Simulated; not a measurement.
# GeLuAu, PBE: a self-consistent calculation at fixed positions

Program: an electronic-structure code (development build), plane waves with its own PAW datasets. The cell is a known structure type with other elements put in, at an estimated volume. It was generated, and needn't be a real material.

## Input

Lengths are in Å, energies in eV and positions fractional. Keys for the starting density, mixing and convergence are left out.

```yaml
crystal:
  lattice:
    - [0.0, 3.138704, 3.138704]
    - [3.138704, 0.0, 3.138704]
    - [3.138704, 3.138704, 0.0]
  atoms:
    - { symbol: Ge, position: [0.0, 0.0, 0.0] }
    - { symbol: Lu, position: [0.5, 0.5, 0.5] }
    - { symbol: Au, position: [0.25, 0.25, 0.25] }
kpoints:
  mp_grid: { grid: [5, 5, 5], shift: [0.0, 0.0, 0.0] }
magnetization:
  spin_polarized: false
scf:
  occupations: { method: fermi_dirac }
  lower_state_search: "off"
hamiltonian:
  pseudopotentials: { kind: paw }
  xc: pbe
basis:
  ecutwfc: 420
```

## Result

- Free energy: -32178.6511 eV per cell, -10726.2170 eV per atom (its zero depends on the PAW datasets)
- Energy extrapolated to zero smearing: -32178.6460 eV per cell
- Valence electrons: 58
- k-points at the start of the run: 10
- Spin: not polarised

Electrons near each atom are the smooth valence density's integral over a sphere (radii in Å: Ge 1.40, Lu 1.40, Au 1.40). The spheres may overlap, only waves up to 11 Å⁻¹ are summed, and the values aren't ionic charges.

| Atom | Electrons |
|---|---|
| Ge 1 | 13.06 |
| Lu 2 | 23.16 |
| Au 3 | 18.20 |

Long-wave Fourier components of the smooth valence density, as the integral over the cell of the density times exp(-iG·r), in electrons:

| h k l | d, Å | Re | Im |
|---|---|---|---|
| 0 0 1 | 3.624 | -8.27 | -13.5 |
| 0 1 0 | 3.624 | -8.27 | -13.5 |
| 1 0 0 | 3.624 | -8.27 | -13.5 |
| 1 1 1 | 3.624 | -8.27 | 13.5 |
| 0 1 1 | 3.139 | 15.4 | 0.00 |
| 1 0 1 | 3.139 | 15.4 | 0.00 |
| 1 1 0 | 3.139 | 15.4 | 0.00 |
| 0 1 -1 | 2.219 | 29.9 | 0.00 |
| 1 0 -1 | 2.219 | 29.9 | 0.00 |
| 1 1 2 | 2.219 | 29.9 | 0.00 |
| 1 -1 0 | 2.219 | 29.9 | 0.00 |
| 1 2 1 | 2.219 | 29.9 | 0.00 |
| 2 1 1 | 2.219 | 29.9 | 0.00 |
| 0 1 2 | 1.893 | -4.90 | 6.25 |

This state isn't known to be the ground state.
